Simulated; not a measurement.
# Rb2B2H8Pb, revPBE: a self-consistent calculation at fixed positions

Program: an electronic-structure code (development build), plane waves with its own PAW datasets. The cell is a crystal's, with a point defect. It was generated, and needn't be a real material.

## Input

Lengths are in Å, energies in eV and positions fractional. Keys for the starting density, mixing and convergence are left out.

```yaml
crystal:
  lattice:
    - [6.108588, -0.056828, 0.145327]
    - [-0.056828, 5.7743, 0.034987]
    - [0.105878, 0.025489, 4.197894]
  atoms:
    - { symbol: Rb, position: [0.257211, 0.2457, 0.347704] }
    - { symbol: Rb, position: [0.748911, 0.740549, 0.656553] }
    - { symbol: B, position: [0.256163, 0.742371, 0.006382] }
    - { symbol: B, position: [0.758822, 0.247313, 0.996829] }
    - { symbol: H, position: [0.438248, 0.754971, 0.175063] }
    - { symbol: H, position: [0.754957, 0.425396, 0.166137] }
    - { symbol: H, position: [0.06718, 0.748329, 0.183677] }
    - { symbol: H, position: [0.749933, 0.078308, 0.174041] }
    - { symbol: H, position: [0.926408, 0.249416, 0.826795] }
    - { symbol: H, position: [0.261622, 0.567002, 0.828955] }
    - { symbol: H, position: [0.567773, 0.244718, 0.827562] }
    - { symbol: H, position: [0.245788, 0.919985, 0.830471] }
    - { symbol: Pb, position: [0.271361, 0.797148, 0.586006] }
kpoints:
  mp_grid: { grid: [3, 3, 4], shift: [0.0, 0.0, 0.5] }
magnetization:
  spin_polarized: false
scf:
  occupations: { method: gaussian, width: 0.0217 }
  lower_state_search: "off"
hamiltonian:
  pseudopotentials: { kind: paw }
  xc: revpbe
basis:
  ecutwfc: 420
```

## Result

- Free energy: -18888.2722 eV per cell, -1452.9440 eV per atom (its zero depends on the PAW datasets)
- Energy extrapolated to zero smearing: -18888.2719 eV per cell
- Valence electrons: 46
- k-points at the start of the run: 18
- Spin: not polarised

Electrons near each atom are the smooth valence density's integral over a sphere (radii in Å: Rb 1.40, B 1.15, H 0.66, Pb 1.40). The spheres may overlap, only waves up to 11 Å⁻¹ are summed, and the values aren't ionic charges.

| Atom | Electrons |
|---|---|
| Rb 1 | 7.58 |
| Rb 2 | 7.57 |
| B 3 | 4.03 |
| B 4 | 3.36 |
| H 5 | 0.73 |
| H 6 | 0.77 |
| H 7 | 0.72 |
| H 8 | 0.79 |
| H 9 | 0.79 |
| H 10 | 0.84 |
| H 11 | 0.69 |
| H 12 | 1.20 |
| Pb 13 | 13.44 |

Long-wave Fourier components of the smooth valence density, as its integral over the cell times exp(-iG·r), in electrons:

| h k l | d, Å | Re | Im |
|---|---|---|---|
| 1 0 0 | 6.102 | -1.96 | -11.4 |
| 0 1 0 | 5.773 | 3.12 | 11.0 |
| 1 -1 0 | 4.235 | -5.35 | -2.00 |
| 0 0 1 | 4.194 | -7.90 | 5.02 |
| 1 1 0 | 4.153 | 4.51 | -4.46 |
| 1 0 1 | 3.538 | -1.39 | 7.21 |
| 0 1 1 | 3.414 | -12.9 | -6.06 |
| 1 0 -1 | 3.380 | 3.47 | 7.88 |
| 0 1 -1 | 3.373 | 8.26 | -7.88 |
| 2 0 0 | 3.051 | -19.5 | 2.72 |
| 1 -1 1 | 3.018 | -1.81 | -1.98 |
| 1 1 1 | 3.016 | 4.81 | 6.26 |
| 1 -1 -1 | 2.944 | -2.79 | 5.13 |
| 1 1 -1 | 2.890 | 0.83 | -0.68 |

This state isn't known to be the ground state.
